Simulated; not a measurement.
# C2H4ClTeF2, a composed functional: a self-consistent calculation at fixed positions

Program: an electronic-structure code (development build), plane waves with its own PAW datasets. The cell is a crystal's, with a point defect. It was generated, and needn't be a real material.

## Input

Lengths are in Å, energies in eV and positions fractional. Keys for the starting density, mixing and convergence are left out.

```yaml
crystal:
  lattice:
    - [6.825157, -0.067065, -0.002868]
    - [-0.041103, 4.188078, 0.023771]
    - [-1.583881, 0.042878, 4.762307]
  atoms:
    - { symbol: C, position: [0.183586, 0.867841, 0.362277] }
    - { symbol: C, position: [0.801174, 0.35717, 0.6432] }
    - { symbol: H, position: [0.158271, 0.615639, 0.308797] }
    - { symbol: H, position: [0.857776, 0.133055, 0.709977] }
    - { symbol: H, position: [0.272848, 0.895139, 0.564039] }
    - { symbol: H, position: [0.734859, 0.39245, 0.422525] }
    - { symbol: Cl, position: [0.373123, 0.988447, 0.170271] }
    - { symbol: Te, position: [0.628257, 0.487287, 0.838166] }
    - { symbol: F, position: [0.017414, 0.050644, 0.262] }
    - { symbol: F, position: [0.978112, 0.544398, 0.72782] }
kpoints:
  mp_grid: { grid: [3, 4, 4], shift: [0.5, 0.0, 0.0] }
magnetization:
  spin_polarized: false
scf:
  occupations: { method: fermi_dirac, width: 0.0104 }
  lower_state_search: "off"
hamiltonian:
  pseudopotentials: { kind: paw }
  xc: { exchange: r2scan, correlation: pbe }
basis:
  ecutwfc: 500
```

## Result

- Free energy: -10262.0125 eV per cell, -1026.2012 eV per atom (its zero depends on the PAW datasets)
- Energy extrapolated to zero smearing: -10262.0123 eV per cell
- Valence electrons: 49
- k-points at the start of the run: 26
- Spin: not polarised

Electrons near each atom are the smooth valence density's integral over a sphere (radii in Å: C 1.06, H 0.66, Cl 1.28, Te 1.40, F 0.96). The spheres may overlap, only waves up to 11 Å⁻¹ are summed, and the values aren't ionic charges.

| Atom | Electrons |
|---|---|
| C 1 | 4.83 |
| C 2 | 5.03 |
| H 3 | 0.89 |
| H 4 | 0.96 |
| H 5 | 1.00 |
| H 6 | 0.91 |
| Cl 7 | 6.29 |
| Te 8 | 14.38 |
| F 9 | 6.89 |
| F 10 | 6.88 |

Long-wave Fourier components of the smooth valence density, as its integral over the cell times exp(-iG·r), in electrons:

| h k l | d, Å | Re | Im |
|---|---|---|---|
| 1 0 0 | 6.475 | 2.57 | 6.03 |
| 0 0 1 | 4.761 | 1.90 | 6.12 |
| 1 0 -1 | 4.590 | 8.18 | 7.13 |
| 0 1 0 | 4.187 | -6.96 | -1.08 |
| 1 -1 0 | 3.540 | -1.39 | -15.6 |
| 1 1 0 | 3.492 | 10.2 | -15.0 |
| 1 0 1 | 3.362 | -21.7 | -1.19 |
| 2 0 0 | 3.237 | 5.01 | -5.94 |
| 2 0 -1 | 3.186 | -3.26 | -2.80 |
| 0 1 1 | 3.162 | -2.04 | -23.3 |
| 1 -1 -1 | 3.127 | -0.79 | 0.94 |
| 0 1 -1 | 3.127 | -4.06 | 22.6 |
| 1 1 -1 | 3.061 | -1.65 | 0.07 |
| 1 1 1 | 2.622 | 1.32 | -4.49 |

This state isn't known to be the ground state.
